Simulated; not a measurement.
# PbGeS4Li2, a composed functional: a self-consistent calculation at fixed positions

Program: an electronic-structure code (development build), plane waves with its own PAW datasets. The cell matches entry 4002652 of the Crystallography Open Database, at 0.985 times its volume per atom.

## Input

Lengths are in Å, energies in eV and positions fractional. Keys for the starting density, mixing and convergence are left out.

```yaml
crystal:
  lattice:
    - [-3.244747, 3.244747, 3.860574]
    - [3.244747, -3.244747, 3.860574]
    - [3.244747, 3.244747, -3.860574]
  atoms:
    - { symbol: Pb, position: [0.0, 0.0, 0.0] }
    - { symbol: Ge, position: [0.5, 0.5, 0.0] }
    - { symbol: S, position: [0.4654, 0.4654, 0.606] }
    - { symbol: S, position: [0.5346, 0.1406, 0.0] }
    - { symbol: S, position: [0.8594, 0.8594, 0.394] }
    - { symbol: S, position: [0.1406, 0.5346, 0.0] }
    - { symbol: Li, position: [0.75, 0.25, 0.5] }
    - { symbol: Li, position: [0.25, 0.75, 0.5] }
kpoints:
  mp_grid: { grid: [4, 4, 4], shift: [0.0, 0.0, 0.0] }
magnetization:
  spin_polarized: false
scf:
  occupations: { method: tetrahedron }
  lower_state_search: "off"
hamiltonian:
  pseudopotentials: { kind: paw }
  xc: { exchange: r2scan, correlation: pbesol }
basis:
  ecutwfc: 500
```

## Result

- Free energy: -20297.2997 eV per cell, -2537.1625 eV per atom (its zero depends on the PAW datasets)
- Valence electrons: 58
- k-points at the start of the run: 13
- Spin: not polarised

Electrons near each atom are the smooth valence density's integral over a sphere (radii in Å: Pb 1.40, Ge 1.40, S 1.32, Li 1.40). The spheres may overlap, only waves up to 11 Å⁻¹ are summed, and the values aren't ionic charges.

| Atom | Electrons |
|---|---|
| Pb 1 | 11.76 |
| Ge 2 | 13.46 |
| S 3 | 5.45 |
| S 4 | 5.45 |
| S 5 | 5.45 |
| S 6 | 5.45 |
| Li 7 | 2.87 |
| Li 8 | 2.87 |

Long-wave Fourier components of the smooth valence density, as its integral over the cell times exp(-iG·r), in electrons:

| h k l | d, Å | Re | Im |
|---|---|---|---|
| 0 1 0 | 4.968 | -4.23 | 0.00 |
| 0 1 -1 | 4.968 | -4.23 | 0.00 |
| 1 0 0 | 4.968 | -4.23 | 0.00 |
| 1 0 -1 | 4.968 | -4.23 | 0.00 |
| 0 0 1 | 4.589 | 19.0 | 0.00 |
| 1 -1 0 | 4.589 | 19.0 | 0.00 |
| 1 1 -1 | 3.861 | 8.96 | 0.00 |
| 1 -1 -1 | 3.245 | 12.3 | 0.00 |
| 1 -1 1 | 3.245 | 12.3 | 0.00 |
| 0 2 -1 | 2.954 | 20.0 | -8.35 |
| 1 1 0 | 2.954 | 20.0 | 8.35 |
| 1 1 -2 | 2.954 | 20.0 | 8.35 |
| 2 0 -1 | 2.954 | 20.0 | -8.35 |
| 0 1 1 | 2.717 | -1.12 | -4.52 |

This state isn't known to be the ground state.
